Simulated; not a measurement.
# Ca2IO, PBE: a self-consistent calculation at fixed positions

Program: an electronic-structure code (development build), plane waves with its own PAW datasets. The cell is a known structure type with other elements put in, then strained and with its atoms displaced. It was generated, and needn't be a real material.

## Input

Lengths are in Å, energies in eV and positions fractional. Keys for the starting density, mixing and convergence are left out.

```yaml
crystal:
  lattice:
    - [4.236444, 0.036506, 0.004668]
    - [-2.086607, 3.625192, 0.006335]
    - [-2.099672, 1.213408, 7.271673]
  atoms:
    - { symbol: Ca, position: [0.208399, 0.782764, 0.685277] }
    - { symbol: Ca, position: [0.788947, 0.227804, 0.302628] }
    - { symbol: I, position: [0.991984, 0.973117, 0.016695] }
    - { symbol: O, position: [0.47885, 0.443189, 0.502518] }
kpoints:
  mp_grid: { grid: [5, 5, 3], shift: [0.0, 0.0, 0.0] }
magnetization:
  spin_polarized: false
scf:
  occupations: { method: fermi_dirac }
  lower_state_search: "off"
hamiltonian:
  pseudopotentials: { kind: paw }
  xc: pbe
basis:
  ecutwfc: 420
```

## Result

- Free energy: -11717.7719 eV per cell, -2929.4430 eV per atom (its zero depends on the PAW datasets)
- Energy extrapolated to zero smearing: -11717.7367 eV per cell
- Valence electrons: 43
- k-points at the start of the run: 38
- Spin: not polarised

Electrons near each atom are the smooth valence density's integral over a sphere (radii in Å: Ca 1.40, I 1.40, O 0.95). The spheres may overlap, only waves up to 11 Å⁻¹ are summed, and the values aren't ionic charges.

| Atom | Electrons |
|---|---|
| Ca 1 | 8.33 |
| Ca 2 | 8.36 |
| I 3 | 15.16 |
| O 4 | 5.44 |

Long-wave Fourier components of the smooth valence density, as its integral over the cell times exp(-iG·r), in electrons:

| h k l | d, Å | Re | Im |
|---|---|---|---|
| 0 0 1 | 7.271 | 3.06 | -1.77 |
| 1 0 0 | 3.641 | 9.91 | -0.03 |
| 0 0 2 | 3.635 | 7.05 | -3.37 |
| 0 1 0 | 3.591 | 8.93 | 0.09 |
| 1 -1 -1 | 3.586 | 5.95 | 0.85 |
| 1 0 -1 | 3.491 | 3.78 | 2.89 |
| 0 1 1 | 3.460 | 3.79 | 2.35 |
| 1 -1 0 | 3.448 | 4.80 | -2.92 |
| 1 0 1 | 3.062 | 24.1 | 0.40 |
| 1 -1 -2 | 3.025 | 25.3 | -0.32 |
| 0 1 -1 | 3.023 | 23.6 | 3.72 |
| 1 0 -2 | 2.811 | 9.87 | 1.41 |
| 0 1 2 | 2.803 | 11.1 | -1.53 |
| 1 -1 1 | 2.792 | 12.6 | -0.48 |

This state isn't known to be the ground state.
